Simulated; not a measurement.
# Sn2O4, a composed functional: a self-consistent calculation at fixed positions

Program: an electronic-structure code (development build), plane waves with its own PAW datasets. The cell matches entry 1000062 of the Crystallography Open Database, at 1.010 times its volume per atom.

## Input

Lengths are in Å, energies in eV and positions fractional. Keys for the starting density, mixing and convergence are left out.

```yaml
crystal:
  lattice:
    - [4.75378326, 0.0, 0.0]
    - [0.0, 4.75378326, 0.0]
    - [0.0, 0.0, 3.19711489]
  atoms:
    - { symbol: Sn, position: [0.0, 0.0, 0.0] }
    - { symbol: Sn, position: [0.5, 0.5, 0.5] }
    - { symbol: O, position: [0.3071, 0.3071, 0.0] }
    - { symbol: O, position: [0.1929, 0.8071, 0.5] }
    - { symbol: O, position: [0.6929, 0.6929, 0.0] }
    - { symbol: O, position: [0.8071, 0.1929, 0.5] }
kpoints:
  mp_grid: { grid: [4, 4, 6], shift: [0.5, 0.5, 0.0] }
magnetization:
  spin_polarized: false
scf:
  occupations: { method: cold, width: 0.0558 }
  lower_state_search: "off"
hamiltonian:
  pseudopotentials: { kind: paw }
  xc: { exchange: pbe, correlation: pbe }
basis:
  ecutwfc: 420
```

## Result

- Free energy: -14317.8843 eV per cell, -2386.3141 eV per atom (its zero depends on the PAW datasets)
- Energy extrapolated to zero smearing: -14317.8843 eV per cell
- Valence electrons: 52
- k-points at the start of the run: 12
- Spin: not polarised

Electrons near each atom are the smooth valence density's integral over a sphere (radii in Å: Sn 1.40, O 0.95). The spheres may overlap, only waves up to 11 Å⁻¹ are summed, and the values aren't ionic charges.

| Atom | Electrons |
|---|---|
| Sn 1 | 12.72 |
| Sn 2 | 12.72 |
| O 3 | 5.78 |
| O 4 | 5.78 |
| O 5 | 5.78 |
| O 6 | 5.78 |

Long-wave Fourier components of the smooth valence density, as its integral over the cell times exp(-iG·r), in electrons:

| h k l | d, Å | Re | Im |
|---|---|---|---|
| 1 1 0 | 3.361 | 19.8 | 0.00 |
| 1 -1 0 | 3.361 | 19.8 | 0.00 |
| 0 1 1 | 2.653 | 8.66 | 0.00 |
| 0 1 -1 | 2.653 | 8.66 | 0.00 |
| 1 0 1 | 2.653 | 8.66 | 0.00 |
| 1 0 -1 | 2.653 | 8.66 | 0.00 |
| 0 2 0 | 2.377 | 1.91 | 0.00 |
| 2 0 0 | 2.377 | 1.91 | 0.00 |
| 1 1 1 | 2.317 | -12.8 | 0.00 |
| 1 1 -1 | 2.317 | -12.8 | 0.00 |
| 1 -1 1 | 2.317 | 12.8 | 0.00 |
| 1 -1 -1 | 2.317 | 12.8 | 0.00 |
| 1 2 0 | 2.126 | 8.15 | 0.00 |
| 1 -2 0 | 2.126 | -8.15 | 0.00 |

This state isn't known to be the ground state.
